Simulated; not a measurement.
# Eu2V2Pt2, PBE: a self-consistent calculation at fixed positions

Program: an electronic-structure code (development build), plane waves with its own PAW datasets. The cell is a known structure type with other elements put in, then strained and with its atoms displaced. It was generated, and needn't be a real material.

## Input

Lengths are in Å, energies in eV and positions fractional. Keys for the starting density, mixing and convergence are left out.

```yaml
crystal:
  lattice:
    - [-2.277854, 3.653941, 3.904866]
    - [4.55829, 0.000552, 0.000992]
    - [2.278738, 3.65198, -3.902517]
  atoms:
    - { symbol: Eu, position: [0.16108, 0.65303, 0.786601] }
    - { symbol: Eu, position: [0.631815, 0.655944, 0.379523] }
    - { symbol: V, position: [0.211134, 0.024075, 0.209559] }
    - { symbol: V, position: [0.800206, 0.007774, 0.790147] }
    - { symbol: Pt, position: [0.606546, 0.296712, 0.003622] }
    - { symbol: Pt, position: [0.043927, 0.331658, 0.352528] }
kpoints:
  mp_grid: { grid: [4, 5, 4], shift: [0.5, 0.0, 0.5] }
magnetization:
  spin_polarized: false
scf:
  occupations: { method: fermi_dirac }
  lower_state_search: "off"
hamiltonian:
  pseudopotentials: { kind: paw }
  xc: pbe
basis:
  ecutwfc: 420
```

## Result

- Free energy: -48392.0940 eV per cell, -8065.3490 eV per atom (its zero depends on the PAW datasets)
- Energy extrapolated to zero smearing: -48391.2417 eV per cell
- Valence electrons: 96
- k-points at the start of the run: 40
- Spin: not polarised

Electrons near each atom are the smooth valence density's integral over a sphere (radii in Å: Eu 1.40, V 1.40, Pt 1.40). The spheres may overlap, only waves up to 11 Å⁻¹ are summed, and the values aren't ionic charges.

| Atom | Electrons |
|---|---|
| Eu 1 | 14.80 |
| Eu 2 | 14.77 |
| V 3 | 12.21 |
| V 4 | 11.94 |
| Pt 5 | 16.97 |
| Pt 6 | 17.01 |

Long-wave Fourier components of the smooth valence density, as its integral over the cell times exp(-iG·r), in electrons:

| h k l | d, Å | Re | Im |
|---|---|---|---|
| 1 0 0 | 5.337 | 6.84 | 3.52 |
| 0 0 1 | 5.333 | 4.78 | -8.55 |
| 0 1 0 | 3.937 | -4.23 | -6.88 |
| 1 -1 -1 | 3.936 | -5.39 | -3.18 |
| 1 0 -1 | 3.904 | -4.30 | -0.52 |
| 0 1 1 | 3.868 | -4.90 | -7.80 |
| 1 -1 0 | 3.867 | -1.66 | 3.32 |
| 1 0 1 | 3.653 | -14.3 | 3.83 |
| 1 1 0 | 2.749 | 5.91 | -2.20 |
| 0 1 -1 | 2.747 | 16.2 | -10.8 |
| 2 -1 -1 | 2.747 | 13.5 | -3.04 |
| 1 -1 -2 | 2.747 | 19.3 | -14.8 |
| 1 1 1 | 2.679 | -17.8 | 29.2 |
| 2 -1 0 | 2.678 | -14.5 | 27.0 |

This state isn't known to be the ground state.
